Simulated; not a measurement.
# SmPb2Si2, PBE: a self-consistent calculation at fixed positions

Program: an electronic-structure code (development build), plane waves with its own PAW datasets. The cell is a known structure type with other elements put in, then strained and with its atoms displaced. It was generated, and needn't be a real material.

## Input

Lengths are in Å, energies in eV and positions fractional. Keys for the starting density, mixing and convergence are left out.

```yaml
crystal:
  lattice:
    - [4.675651, 0.017951, 0.006924]
    - [-2.32228, 4.045831, -0.029543]
    - [0.011078, -0.048183, 7.605843]
  atoms:
    - { symbol: Sm, position: [0.036616, 0.989892, 0.010539] }
    - { symbol: Pb, position: [0.3176, 0.61609, 0.64369] }
    - { symbol: Pb, position: [0.658485, 0.354965, 0.392523] }
    - { symbol: Si, position: [0.372673, 0.674987, 0.259685] }
    - { symbol: Si, position: [0.61034, 0.268807, 0.739474] }
kpoints:
  mp_grid: { grid: [5, 5, 3], shift: [0.5, 0.0, 0.0] }
magnetization:
  spin_polarized: false
scf:
  occupations: { method: fermi_dirac }
  lower_state_search: "off"
hamiltonian:
  pseudopotentials: { kind: paw }
  xc: pbe
basis:
  ecutwfc: 420
```

## Result

- Free energy: -33323.4999 eV per cell, -6664.7000 eV per atom (its zero depends on the PAW datasets)
- Energy extrapolated to zero smearing: -33323.0395 eV per cell
- Valence electrons: 52
- k-points at the start of the run: 38
- Spin: not polarised

Electrons near each atom are the smooth valence density's integral over a sphere (radii in Å: Sm 1.40, Pb 1.40, Si 1.40). The spheres may overlap, only waves up to 11 Å⁻¹ are summed, and the values aren't ionic charges.

| Atom | Electrons |
|---|---|
| Sm 1 | 13.60 |
| Pb 2 | 12.13 |
| Pb 3 | 12.13 |
| Si 4 | 3.11 |
| Si 5 | 3.22 |

Long-wave Fourier components of the smooth valence density, as its integral over the cell times exp(-iG·r), in electrons:

| h k l | d, Å | Re | Im |
|---|---|---|---|
| 0 0 1 | 7.605 | -3.75 | 1.05 |
| 1 0 0 | 4.064 | -1.53 | -3.39 |
| 0 1 0 | 4.054 | -3.31 | -0.72 |
| 1 -1 0 | 4.037 | 2.62 | -2.84 |
| 0 0 2 | 3.803 | 6.63 | -1.38 |
| 0 1 -1 | 3.597 | 24.2 | 4.35 |
| 1 0 -1 | 3.590 | 7.30 | -2.47 |
| 1 -1 1 | 3.579 | 4.57 | -2.88 |
| 1 0 1 | 3.579 | 24.4 | -3.74 |
| 0 1 1 | 3.559 | 12.4 | 0.55 |
| 1 -1 -1 | 3.553 | 22.5 | -0.39 |
| 0 1 -2 | 2.792 | -0.98 | -1.44 |
| 1 0 -2 | 2.782 | 20.6 | 2.89 |
| 1 -1 2 | 2.780 | 20.6 | -6.49 |

This state isn't known to be the ground state.
